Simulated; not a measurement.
# F6NaVCs2, PBEsol +U: a self-consistent calculation at fixed positions

Program: an electronic-structure code (development build), plane waves with its own PAW datasets. The cell is a known structure type with other elements put in, at an estimated volume. It was generated, and needn't be a real material.

## Input

Lengths are in Å, energies in eV and positions fractional. Keys for the starting density, mixing and convergence are left out.

```yaml
crystal:
  lattice:
    - [0.0, 4.359111, 4.359111]
    - [4.359111, 0.0, 4.359111]
    - [4.359111, 4.359111, 0.0]
  atoms:
    - { symbol: F, position: [0.785, 0.215, 0.215] }
    - { symbol: F, position: [0.215, 0.785, 0.215] }
    - { symbol: F, position: [0.215, 0.785, 0.785] }
    - { symbol: F, position: [0.785, 0.215, 0.785] }
    - { symbol: F, position: [0.215, 0.215, 0.785] }
    - { symbol: F, position: [0.785, 0.785, 0.215] }
    - { symbol: Na, position: [0.5, 0.5, 0.5] }
    - { symbol: V, position: [0.0, 0.0, 0.0] }
    - { symbol: Cs, position: [0.25, 0.25, 0.25] }
    - { symbol: Cs, position: [0.75, 0.75, 0.75] }
kpoints:
  mp_grid: { grid: [4, 4, 4], shift: [0.0, 0.0, 0.0] }
magnetization:
  spin_polarized: true
  magnetic_field: -32.71
scf:
  occupations: { method: fermi_dirac }
hamiltonian:
  pseudopotentials: { kind: paw }
  xc: pbesol
  hubbard:
    projectors: all-electron-ortho-atomic
    sites: [{ species: V, l: d, u_eff: 2.22 }]
basis:
  ecutwfc: 420
```

## Result

- Free energy: -20345.9023 eV per cell, -2034.5902 eV per atom (its zero depends on the PAW datasets)
- Energy extrapolated to zero smearing: -20345.9021 eV per cell
- Valence electrons: 82
- k-points at the start of the run: 36 (the crystal's symmetry wasn't imposed)
- Spin: collinear
- Total spin moment of the cell: about -2.0 μB

Electrons near each atom are the smooth valence density's integral over a sphere (radii in Å: F 0.96, Na 1.40, V 1.40, Cs 1.40). The spheres may overlap, only waves up to 11 Å⁻¹ are summed, and the values aren't ionic charges. The spin moments are the program's own, from other spheres that don't overlap.

| Atom | Electrons | Spin moment, μB |
|---|---|---|
| F 1 | 6.74 | -0.01 |
| F 2 | 6.74 | -0.01 |
| F 3 | 6.74 | -0.01 |
| F 4 | 6.74 | -0.01 |
| F 5 | 6.74 | -0.01 |
| F 6 | 6.74 | -0.01 |
| Na 7 | 8.21 | 0.00 |
| V 8 | 13.71 | -1.45 |
| Cs 9 | 6.71 | 0.00 |
| Cs 10 | 6.71 | 0.00 |

Eigenvalues of the Hubbard occupation matrices (spin up; spin down):

- V 8 3d: 0.09 0.09 0.11 0.19 0.19; 0.13 0.22 0.22 0.99 0.99

Long-wave Fourier components of the smooth valence density, as the integral over the cell of the density times exp(-iG·r), in electrons:

| h k l | d, Å | Re | Im |
|---|---|---|---|
| 0 0 1 | 5.034 | 11.4 | 0.00 |
| 0 1 0 | 5.034 | 11.4 | 0.00 |
| 1 0 0 | 5.034 | 11.4 | 0.00 |
| 1 1 1 | 5.034 | 11.4 | 0.00 |
| 0 1 1 | 4.359 | 21.1 | 0.00 |
| 1 0 1 | 4.359 | 21.1 | 0.00 |
| 1 1 0 | 4.359 | 21.1 | 0.00 |
| 0 1 -1 | 3.082 | 12.4 | 0.00 |
| 1 0 -1 | 3.082 | 12.3 | 0.00 |
| 1 1 2 | 3.082 | 12.3 | 0.00 |
| 1 -1 0 | 3.082 | 12.4 | 0.00 |
| 1 2 1 | 3.082 | 12.4 | 0.00 |
| 2 1 1 | 3.082 | 12.3 | 0.00 |
| 0 1 2 | 2.629 | -0.67 | 0.00 |

This state isn't known to be the ground state.
